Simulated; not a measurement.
# Co4Ho2, PBE: a self-consistent calculation at fixed positions

Program: an electronic-structure code (development build), plane waves with its own PAW datasets. The cell is a known structure type with other elements put in, then strained and with its atoms displaced. It was generated, and needn't be a real material.

## Input

Lengths are in Å, energies in eV and positions fractional. Keys for the starting density, mixing and convergence are left out.

```yaml
crystal:
  lattice:
    - [-2.087679, 3.394992, 3.506254]
    - [4.244806, 0.00492, 0.035967]
    - [2.095452, 3.518121, -3.61515]
  atoms:
    - { symbol: Co, position: [0.176841, 0.103964, 0.897044] }
    - { symbol: Co, position: [0.66161, 0.1661, 0.281917] }
    - { symbol: Co, position: [0.811518, 0.781876, 0.202951] }
    - { symbol: Co, position: [0.382269, 0.859966, 0.703878] }
    - { symbol: Ho, position: [0.733384, 0.519861, 0.729556] }
    - { symbol: Ho, position: [0.247542, 0.513845, 0.285407] }
kpoints:
  mp_grid: { grid: [4, 5, 4], shift: [0.0, 0.5, 0.0] }
magnetization:
  spin_polarized: false
scf:
  occupations: { method: fermi_dirac }
  lower_state_search: "off"
hamiltonian:
  pseudopotentials: { kind: paw }
  xc: pbe
basis:
  ecutwfc: 420
```

## Result

- Free energy: -43137.0144 eV per cell, -7189.5024 eV per atom (its zero depends on the PAW datasets)
- Energy extrapolated to zero smearing: -43136.2091 eV per cell
- Valence electrons: 110
- k-points at the start of the run: 42
- Spin: not polarised

Electrons near each atom are the smooth valence density's integral over a sphere (radii in Å: Co 1.39, Ho 1.40). The spheres may overlap, only waves up to 11 Å⁻¹ are summed, and the values aren't ionic charges.

| Atom | Electrons |
|---|---|
| Co 1 | 16.53 |
| Co 2 | 16.70 |
| Co 3 | 16.76 |
| Co 4 | 16.53 |
| Ho 5 | 19.06 |
| Ho 6 | 19.06 |

Long-wave Fourier components of the smooth valence density, as its integral over the cell times exp(-iG·r), in electrons:

| h k l | d, Å | Re | Im |
|---|---|---|---|
| 0 0 1 | 5.052 | 3.03 | -5.40 |
| 1 0 0 | 4.892 | -8.26 | 3.00 |
| 0 1 0 | 3.678 | -1.03 | 7.13 |
| 1 -1 -1 | 3.623 | -8.23 | -7.39 |
| 0 1 1 | 3.621 | 6.45 | 1.47 |
| 1 -1 0 | 3.612 | 0.37 | -6.79 |
| 1 0 -1 | 3.577 | 0.76 | 1.32 |
| 1 0 1 | 3.455 | 20.7 | -9.92 |
| 0 1 -1 | 2.583 | 12.6 | -7.84 |
| 1 -1 -2 | 2.548 | 15.3 | -4.32 |
| 1 1 0 | 2.542 | -5.18 | -6.25 |
| 1 -1 1 | 2.536 | 39.1 | -6.52 |
| 0 0 2 | 2.526 | -48.5 | 4.93 |
| 0 1 2 | 2.524 | 32.7 | -8.19 |

This state isn't known to be the ground state.
